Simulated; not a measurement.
# Y4Pd4Pb2, PBE: a self-consistent calculation at fixed positions

Program: an electronic-structure code (development build), plane waves with its own PAW datasets. The cell is a slab in vacuum. It was generated, and needn't be a real material.

## Input

Lengths are in Å, energies in eV and positions fractional. Keys for the starting density, mixing and convergence are left out.

```yaml
crystal:
  lattice:
    - [7.765482, 0.0, 0.0]
    - [0.000263, -8.591501, 0.0]
    - [0.0, 0.0, 19.80140145]
  atoms:
    - { symbol: "Y", position: [0.146084, 0.410987, 0.48665055] }
    - { symbol: "Y", position: [0.35253, 0.021101, 0.57073745] }
    - { symbol: "Y", position: [0.815694, 0.712822, 0.42926255] }
    - { symbol: "Y", position: [0.667, 0.285258, 0.50639068] }
    - { symbol: Pd, position: [0.402439, 0.112509, 0.43397004] }
    - { symbol: Pd, position: [0.101301, 0.702452, 0.52022383] }
    - { symbol: Pd, position: [0.620063, 0.953986, 0.44911177] }
    - { symbol: Pd, position: [0.878081, 0.554129, 0.55888554] }
    - { symbol: Pb, position: [0.990283, 0.062241, 0.45936277] }
    - { symbol: Pb, position: [0.479752, 0.629101, 0.52721274] }
kpoints:
  mp_grid: { grid: [3, 2, 1], shift: [0.0, 0.5, 0.0] }
magnetization:
  spin_polarized: false
scf:
  occupations: { method: gaussian, width: 0.1743 }
  lower_state_search: "off"
hamiltonian:
  pseudopotentials: { kind: paw }
  xc: pbe
efield:
  axis: 3
  dipole_correction: true
basis:
  ecutwfc: 420
```

## Result

- Free energy: -67094.0831 eV per cell, -6709.4083 eV per atom (its zero depends on the PAW datasets)
- Energy extrapolated to zero smearing: -67094.0020 eV per cell
- Valence electrons: 144
- k-points at the start of the run: 3
- Spin: not polarised

Electrons near each atom are the smooth valence density's integral over a sphere (radii in Å: Y 1.40, Pd 1.40, Pb 1.40). The spheres may overlap, only waves up to 11 Å⁻¹ are summed, and the values aren't ionic charges.

| Atom | Electrons |
|---|---|
| Y 1 | 8.81 |
| Y 2 | 8.70 |
| Y 3 | 8.88 |
| Y 4 | 8.73 |
| Pd 5 | 17.44 |
| Pd 6 | 17.43 |
| Pd 7 | 17.52 |
| Pd 8 | 17.38 |
| Pb 9 | 12.00 |
| Pb 10 | 12.00 |

Long-wave Fourier components of the smooth valence density, as its integral over the cell times exp(-iG·r), in electrons:

| h k l | d, Å | Re | Im |
|---|---|---|---|
| 0 0 1 | 19.801 | -135 | -5.69 |
| 0 0 2 | 9.901 | 111 | 9.95 |
| 0 1 0 | 8.591 | 8.15 | 13.6 |
| 0 1 1 | 7.882 | -11.9 | -28.8 |
| 0 1 -1 | 7.882 | -0.97 | 2.74 |
| 1 0 0 | 7.766 | -1.17 | 4.53 |
| 1 0 1 | 7.229 | 3.32 | 1.72 |
| 1 0 -1 | 7.229 | -2.63 | -9.53 |
| 0 0 3 | 6.601 | -78.8 | -11.8 |
| 0 1 2 | 6.489 | 12.1 | 40.4 |
| 0 1 -2 | 6.489 | -8.64 | -17.6 |
| 1 0 2 | 6.110 | -3.31 | -8.12 |
| 1 0 -2 | 6.110 | 7.02 | 12.5 |
| 1 1 0 | 5.761 | -33.3 | 7.10 |

This state isn't known to be the ground state.
